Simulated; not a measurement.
# F6MgPt, a composed functional: a self-consistent calculation at fixed positions

Program: an electronic-structure code (development build), plane waves with its own PAW datasets. The cell is a known structure type with other elements put in, at an estimated volume. It was generated, and needn't be a real material.

## Input

Lengths are in Å, energies in eV and positions fractional. Keys for the starting density, mixing and convergence are left out.

```yaml
crystal:
  lattice:
    - [2.532994, 4.387267, 0.0]
    - [-2.532994, 4.387267, 0.0]
    - [0.0, -2.924845, 4.570914]
  atoms:
    - { symbol: F, position: [0.244, 0.624, 0.775] }
    - { symbol: F, position: [0.907, 0.244, 0.775] }
    - { symbol: F, position: [0.624, 0.907, 0.775] }
    - { symbol: F, position: [0.756, 0.376, 0.225] }
    - { symbol: F, position: [0.093, 0.756, 0.225] }
    - { symbol: F, position: [0.376, 0.093, 0.225] }
    - { symbol: Mg, position: [0.5, 0.5, 0.5] }
    - { symbol: Pt, position: [0.0, 0.0, 0.0] }
kpoints:
  mp_grid: { grid: [3, 3, 2], shift: [0, 0, 0] }
magnetization:
  spin_polarized: false
scf:
  occupations: { method: methfessel_paxton, width: 0.2688 }
hamiltonian:
  pseudopotentials: { kind: paw }
  xc:
    exchange: hjs_pbesol
    correlation: pbesol
    exx: { coeff: 0.245, omega: 0.259 }
basis:
  ecutwfc: 420
```

## Result

The hybrid ran on the mesh above. Its free energy and density were then corrected to a 4×4×4 mesh, by adding the change that a PBEsol run showed between the two meshes.

- Free energy: -19152.9180 eV per cell, -2394.1147 eV per atom (its zero depends on the PAW datasets)
- Valence electrons: 70
- k-points at the start of the run: 10
- Spin: not polarised

Electrons near each atom are the smooth valence density's integral over a sphere (radii in Å: F 0.96, Mg 1.40, Pt 1.40). The spheres may overlap, only waves up to 11 Å⁻¹ are summed, and the values aren't ionic charges.

| Atom | Electrons |
|---|---|
| F 1 | 6.80 |
| F 2 | 6.80 |
| F 3 | 6.79 |
| F 4 | 6.80 |
| F 5 | 6.80 |
| F 6 | 6.79 |
| Mg 7 | 9.12 |
| Pt 8 | 18.14 |

Long-wave Fourier components of the smooth valence density, as its integral over the cell times exp(-iG·r), in electrons:

| h k l | d, Å | Re | Im |
|---|---|---|---|
| 0 0 1 | 4.571 | 11.7 | 0.00 |
| 0 1 0 | 4.179 | 7.33 | 0.00 |
| 1 0 0 | 4.179 | 7.33 | 0.00 |
| 1 1 -1 | 4.179 | 7.33 | 0.00 |
| 0 1 -1 | 3.696 | 23.1 | 0.00 |
| 1 0 -1 | 3.696 | 23.1 | 0.00 |
| 1 1 0 | 3.696 | 23.1 | 0.00 |
| 0 1 1 | 2.701 | 13.9 | 0.00 |
| 1 0 1 | 2.701 | 13.9 | 0.00 |
| 1 1 -2 | 2.701 | 13.9 | 0.00 |
| 1 2 -1 | 2.533 | 1.19 | 0.00 |
| 1 -1 0 | 2.533 | 1.19 | 0.00 |
| 2 1 -1 | 2.533 | 1.19 | 0.00 |
| 0 1 -2 | 2.326 | 1.03 | 0.00 |

This state isn't known to be the ground state.
